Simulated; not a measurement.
# Ba2Al2Au4Se8, r2SCAN: a self-consistent calculation at fixed positions

Program: an electronic-structure code (development build), plane waves with its own PAW datasets. The cell is a known structure type with other elements put in, at an estimated volume. It was generated, and needn't be a real material.

## Input

Lengths are in Å, energies in eV and positions fractional. Keys for the starting density, mixing and convergence are left out.

```yaml
crystal:
  lattice:
    - [-11.072422, 0.0, 0.0]
    - [0.0, -5.593856, 3.36165]
    - [0.0, 5.593856, 3.36165]
  atoms:
    - { symbol: Ba, position: [0.0, 0.63985, 0.63985] }
    - { symbol: Ba, position: [0.5, 0.63985, 0.63985] }
    - { symbol: Al, position: [0.75, 0.3745, 0.07978] }
    - { symbol: Al, position: [0.25, 0.07978, 0.3745] }
    - { symbol: Au, position: [0.87152, 0.01201, 0.44133] }
    - { symbol: Au, position: [0.12848, 0.44133, 0.01201] }
    - { symbol: Au, position: [0.62848, 0.01201, 0.44133] }
    - { symbol: Au, position: [0.37152, 0.44133, 0.01201] }
    - { symbol: Se, position: [0.92842, 0.63458, 0.13008] }
    - { symbol: Se, position: [0.07158, 0.13008, 0.63458] }
    - { symbol: Se, position: [0.57158, 0.63458, 0.13008] }
    - { symbol: Se, position: [0.42842, 0.13008, 0.63458] }
    - { symbol: Se, position: [0.75, 0.32628, 0.44406] }
    - { symbol: Se, position: [0.25, 0.44406, 0.32628] }
    - { symbol: Se, position: [0.75, 0.96954, 0.7494] }
    - { symbol: Se, position: [0.25, 0.7494, 0.96954] }
kpoints:
  mp_grid: { grid: [2, 3, 3], shift: [0.0, 0.0, 0.0] }
magnetization:
  spin_polarized: false
scf:
  occupations: { method: fermi_dirac }
  lower_state_search: "off"
hamiltonian:
  pseudopotentials: { kind: paw }
  xc: r2scan
basis:
  ecutwfc: 500
```

## Result

- Free energy: -109500.5251 eV per cell, -6843.7828 eV per atom (its zero depends on the PAW datasets)
- Energy extrapolated to zero smearing: -109500.4004 eV per cell
- Valence electrons: 230
- k-points at the start of the run: 8
- Spin: not polarised

Electrons near each atom are the smooth valence density's integral over a sphere (radii in Å: Ba 1.40, Al 1.40, Au 1.40, Se 1.40). The spheres may overlap, only waves up to 11 Å⁻¹ are summed, and the values aren't ionic charges.

| Atom | Electrons |
|---|---|
| Ba 1 | 7.32 |
| Ba 2 | 7.32 |
| Al 3 | 1.96 |
| Al 4 | 1.96 |
| Au 5 | 18.12 |
| Au 6 | 18.12 |
| Au 7 | 18.12 |
| Au 8 | 18.12 |
| Se 9 | 15.25 |
| Se 10 | 15.25 |
| Se 11 | 15.25 |
| Se 12 | 15.25 |
| Se 13 | 15.29 |
| Se 14 | 15.29 |
| Se 15 | 15.18 |
| Se 16 | 15.18 |

Long-wave Fourier components of the smooth valence density, as its integral over the cell times exp(-iG·r), in electrons:

| h k l | d, Å | Re | Im |
|---|---|---|---|
| 0 0 1 | 5.763 | -11.9 | -5.65 |
| 0 1 0 | 5.763 | -11.9 | -5.65 |
| 0 1 -1 | 5.594 | -76.4 | 0.00 |
| 2 0 0 | 5.536 | -14.1 | 0.00 |
| 1 0 1 | 5.112 | 5.27 | -45.7 |
| 1 0 -1 | 5.112 | -5.27 | -45.7 |
| 1 1 0 | 5.112 | -5.27 | 45.7 |
| 1 -1 0 | 5.112 | 5.27 | 45.7 |
| 1 1 -1 | 4.993 | -8.86 | 0.00 |
| 1 -1 1 | 4.993 | 8.86 | 0.00 |
| 2 0 1 | 3.992 | -1.23 | 10.4 |
| 2 0 -1 | 3.992 | -1.23 | -10.4 |
| 2 1 0 | 3.992 | -1.23 | 10.4 |
| 2 -1 0 | 3.992 | -1.23 | -10.4 |

This state isn't known to be the ground state.
